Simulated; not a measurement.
# NbS2, PBE: a self-consistent calculation at fixed positions

Program: an electronic-structure code (development build), plane waves with its own PAW datasets. The cell is a known structure type with other elements put in, then strained and with its atoms displaced. It was generated, and needn't be a real material.

## Input

Lengths are in Å, energies in eV and positions fractional. Keys for the starting density, mixing and convergence are left out.

```yaml
crystal:
  lattice:
    - [3.134851, 0.020194, 0.004119]
    - [-1.549937, 2.699914, -0.000349]
    - [-0.003621, -1.802817, 6.137239]
  atoms:
    - { symbol: Nb, position: [0.001503, 0.002214, 0.994317] }
    - { symbol: S, position: [0.268045, 0.506642, 0.754461] }
    - { symbol: S, position: [0.426739, 0.878117, 0.249674] }
kpoints:
  mp_grid: { grid: [7, 7, 3], shift: [0.5, 0.5, 0.0] }
magnetization:
  spin_polarized: false
scf:
  occupations: { method: fermi_dirac }
  lower_state_search: "off"
hamiltonian:
  pseudopotentials: { kind: paw }
  xc: pbe
basis:
  ecutwfc: 420
```

## Result

- Free energy: -6358.8493 eV per cell, -2119.6164 eV per atom (its zero depends on the PAW datasets)
- Energy extrapolated to zero smearing: -6358.8119 eV per cell
- Valence electrons: 25
- k-points at the start of the run: 74
- Spin: not polarised

Electrons near each atom are the smooth valence density's integral over a sphere (radii in Å: Nb 1.40, S 1.32). The spheres may overlap, only waves up to 11 Å⁻¹ are summed, and the values aren't ionic charges.

| Atom | Electrons |
|---|---|
| Nb 1 | 12.00 |
| S 2 | 5.69 |
| S 3 | 5.58 |

Long-wave Fourier components of the smooth valence density, as the integral over the cell of the density times exp(-iG·r), in electrons:

| h k l | d, Å | Re | Im |
|---|---|---|---|
| 0 0 1 | 6.138 | 11.0 | 0.38 |
| 0 0 2 | 3.069 | 1.53 | 0.65 |
| 1 0 0 | 2.700 | 3.82 | -3.20 |
| 0 1 -1 | 2.680 | 4.50 | 3.40 |
| 1 -1 0 | 2.669 | 4.06 | 2.80 |
| 1 0 -1 | 2.614 | 4.62 | -1.94 |
| 0 1 0 | 2.600 | 5.17 | 1.43 |
| 1 -1 1 | 2.591 | 4.28 | 2.34 |
| 1 0 1 | 2.350 | 5.71 | 1.20 |
| 0 1 -2 | 2.334 | 5.23 | -1.33 |
| 1 -1 -1 | 2.326 | 5.85 | -1.57 |
| 1 0 -2 | 2.189 | 5.47 | 1.33 |
| 0 1 1 | 2.184 | 5.10 | -1.92 |
| 1 -1 2 | 2.178 | 5.23 | -1.13 |

This state isn't known to be the ground state.
